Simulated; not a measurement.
# Cd2Se4O10, r2SCAN: a self-consistent calculation at fixed positions

Program: an electronic-structure code (development build), plane waves with its own PAW datasets. The cell matches entry 2010004 of the Crystallography Open Database, at 1.001 times its volume per atom.

## Input

Lengths are in Å, energies in eV and positions fractional. Keys for the starting density, mixing and convergence are left out.

```yaml
crystal:
  lattice:
    - [4.012739, 5.660542, 0.0]
    - [4.012739, -5.660542, 0.0]
    - [2.953954, 0.0, -5.246706]
  atoms:
    - { symbol: Cd, position: [0.58867, 0.41133, 0.75] }
    - { symbol: Cd, position: [0.41133, 0.58867, 0.25] }
    - { symbol: Se, position: [0.28494, 0.00388, 0.38141] }
    - { symbol: Se, position: [0.99612, 0.71506, 0.11859] }
    - { symbol: Se, position: [0.71506, 0.99612, 0.61859] }
    - { symbol: Se, position: [0.00388, 0.28494, 0.88141] }
    - { symbol: O, position: [0.4752, 0.9204, 0.2771] }
    - { symbol: O, position: [0.0796, 0.5248, 0.2229] }
    - { symbol: O, position: [0.5248, 0.0796, 0.7229] }
    - { symbol: O, position: [0.9204, 0.4752, 0.7771] }
    - { symbol: O, position: [0.4043, 0.2749, 0.1825] }
    - { symbol: O, position: [0.7251, 0.5957, 0.3175] }
    - { symbol: O, position: [0.5957, 0.7251, 0.8175] }
    - { symbol: O, position: [0.2749, 0.4043, 0.6825] }
    - { symbol: O, position: [0.0865, 0.9135, 0.25] }
    - { symbol: O, position: [0.9135, 0.0865, 0.75] }
kpoints:
  mp_grid: { grid: [3, 3, 4], shift: [0.5, 0.5, 0.0] }
magnetization:
  spin_polarized: false
scf:
  occupations: { method: fermi_dirac, width: 0.0178 }
  lower_state_search: "off"
hamiltonian:
  pseudopotentials: { kind: paw }
  xc: r2scan
basis:
  ecutwfc: 500
```

## Result

- Free energy: -44124.2184 eV per cell, -2757.7637 eV per atom (its zero depends on the PAW datasets)
- Energy extrapolated to zero smearing: -44124.2184 eV per cell
- Valence electrons: 164
- k-points at the start of the run: 14
- Spin: not polarised

Electrons near each atom are the smooth valence density's integral over a sphere (radii in Å: Cd 1.40, Se 1.40, O 0.95). The spheres may overlap, only waves up to 11 Å⁻¹ are summed, and the values aren't ionic charges.

| Atom | Electrons |
|---|---|
| Cd 1 | 18.63 |
| Cd 2 | 18.63 |
| Se 3 | 16.75 |
| Se 4 | 16.75 |
| Se 5 | 16.75 |
| Se 6 | 16.75 |
| O 7 | 5.81 |
| O 8 | 5.81 |
| O 9 | 5.81 |
| O 10 | 5.81 |
| O 11 | 5.82 |
| O 12 | 5.82 |
| O 13 | 5.82 |
| O 14 | 5.82 |
| O 15 | 5.82 |
| O 16 | 5.82 |

Long-wave Fourier components of the smooth valence density, as the integral over the cell of the density times exp(-iG·r), in electrons:

| h k l | d, Å | Re | Im |
|---|---|---|---|
| 0 1 0 | 5.950 | -10.8 | 0.00 |
| 1 0 0 | 5.950 | -10.8 | 0.00 |
| 1 -1 0 | 5.660 | 4.18 | 0.00 |
| 0 1 1 | 5.141 | 19.0 | 0.00 |
| 1 0 1 | 5.141 | -19.0 | 0.00 |
| 1 -1 1 | 3.848 | -19.9 | 0.00 |
| 1 -1 -1 | 3.848 | 19.9 | 0.00 |
| 1 1 0 | 3.497 | 4.25 | 0.00 |
| 1 -2 0 | 3.321 | -22.5 | 0.00 |
| 2 -1 0 | 3.321 | -22.5 | 0.00 |
| 0 1 -1 | 3.309 | -56.9 | 0.00 |
| 1 0 -1 | 3.309 | 56.9 | 0.00 |
| 0 2 1 | 3.230 | -60.0 | 0.00 |
| 2 0 1 | 3.230 | 60.0 | 0.00 |

This state isn't known to be the ground state.
